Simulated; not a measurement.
# Sb7Rb2, a composed functional: a self-consistent calculation at fixed positions

Program: an electronic-structure code (development build), plane waves with its own PAW datasets. The cell is a known structure type with other elements put in, then strained and with its atoms displaced. It was generated, and needn't be a real material.

## Input

Lengths are in Å, energies in eV and positions fractional. Keys for the starting density, mixing and convergence are left out.

```yaml
crystal:
  lattice:
    - [0.017745, 5.207397, 5.19242]
    - [5.209787, 0.010639, 5.199526]
    - [5.212231, 5.216946, 0.008196]
  atoms:
    - { symbol: Sb, position: [0.006998, 0.010927, 0.996652] }
    - { symbol: Rb, position: [0.253979, 0.245674, 0.253201] }
    - { symbol: Rb, position: [0.741741, 0.76191, 0.732159] }
    - { symbol: Sb, position: [0.748698, 0.244997, 0.247298] }
    - { symbol: Sb, position: [0.256121, 0.745788, 0.233327] }
    - { symbol: Sb, position: [0.235099, 0.749929, 0.75875] }
    - { symbol: Sb, position: [0.760274, 0.236305, 0.760546] }
    - { symbol: Sb, position: [0.249822, 0.254896, 0.750181] }
    - { symbol: Sb, position: [0.748077, 0.756095, 0.248858] }
kpoints:
  mp_grid: { grid: [3, 3, 3], shift: [0.5, 0.5, 0.0] }
magnetization:
  spin_polarized: false
scf:
  occupations: { method: cold, width: 0.2522 }
  lower_state_search: "off"
hamiltonian:
  pseudopotentials: { kind: paw }
  xc: { exchange: rpbe, correlation: none }
basis:
  ecutwfc: 420
```

## Result

- Free energy: -51368.0748 eV per cell, -5707.5639 eV per atom (its zero depends on the PAW datasets)
- Energy extrapolated to zero smearing: -51368.0759 eV per cell
- Valence electrons: 123
- k-points at the start of the run: 14
- Spin: not polarised

Electrons near each atom are the smooth valence density's integral over a sphere (radii in Å: Sb 1.40, Rb 1.40). The spheres may overlap, only waves up to 11 Å⁻¹ are summed, and the values aren't ionic charges.

| Atom | Electrons |
|---|---|
| Sb 1 | 13.83 |
| Rb 2 | 7.51 |
| Rb 3 | 7.51 |
| Sb 4 | 13.14 |
| Sb 5 | 13.13 |
| Sb 6 | 13.09 |
| Sb 7 | 13.13 |
| Sb 8 | 13.14 |
| Sb 9 | 13.05 |

Long-wave Fourier components of the smooth valence density, as its integral over the cell times exp(-iG·r), in electrons:

| h k l | d, Å | Re | Im |
|---|---|---|---|
| 1 1 1 | 6.019 | 15.3 | -1.09 |
| 0 0 1 | 6.006 | 15.0 | 0.25 |
| 0 1 0 | 6.003 | 14.7 | -0.85 |
| 1 0 0 | 5.992 | 13.5 | -0.53 |
| 1 0 1 | 5.207 | 23.5 | 0.74 |
| 0 1 1 | 5.202 | 23.2 | 0.28 |
| 1 1 0 | 5.192 | 23.1 | 1.22 |
| 1 1 2 | 3.687 | 0.07 | -1.82 |
| 1 2 1 | 3.680 | -0.19 | 0.04 |
| 2 1 1 | 3.677 | -0.24 | 2.08 |
| 0 1 -1 | 3.676 | -0.04 | -0.90 |
| 1 -1 0 | 3.673 | 0.01 | 2.98 |
| 1 0 -1 | 3.669 | -0.08 | -3.96 |
| 2 1 2 | 3.143 | 4.52 | -1.17 |

This state isn't known to be the ground state.
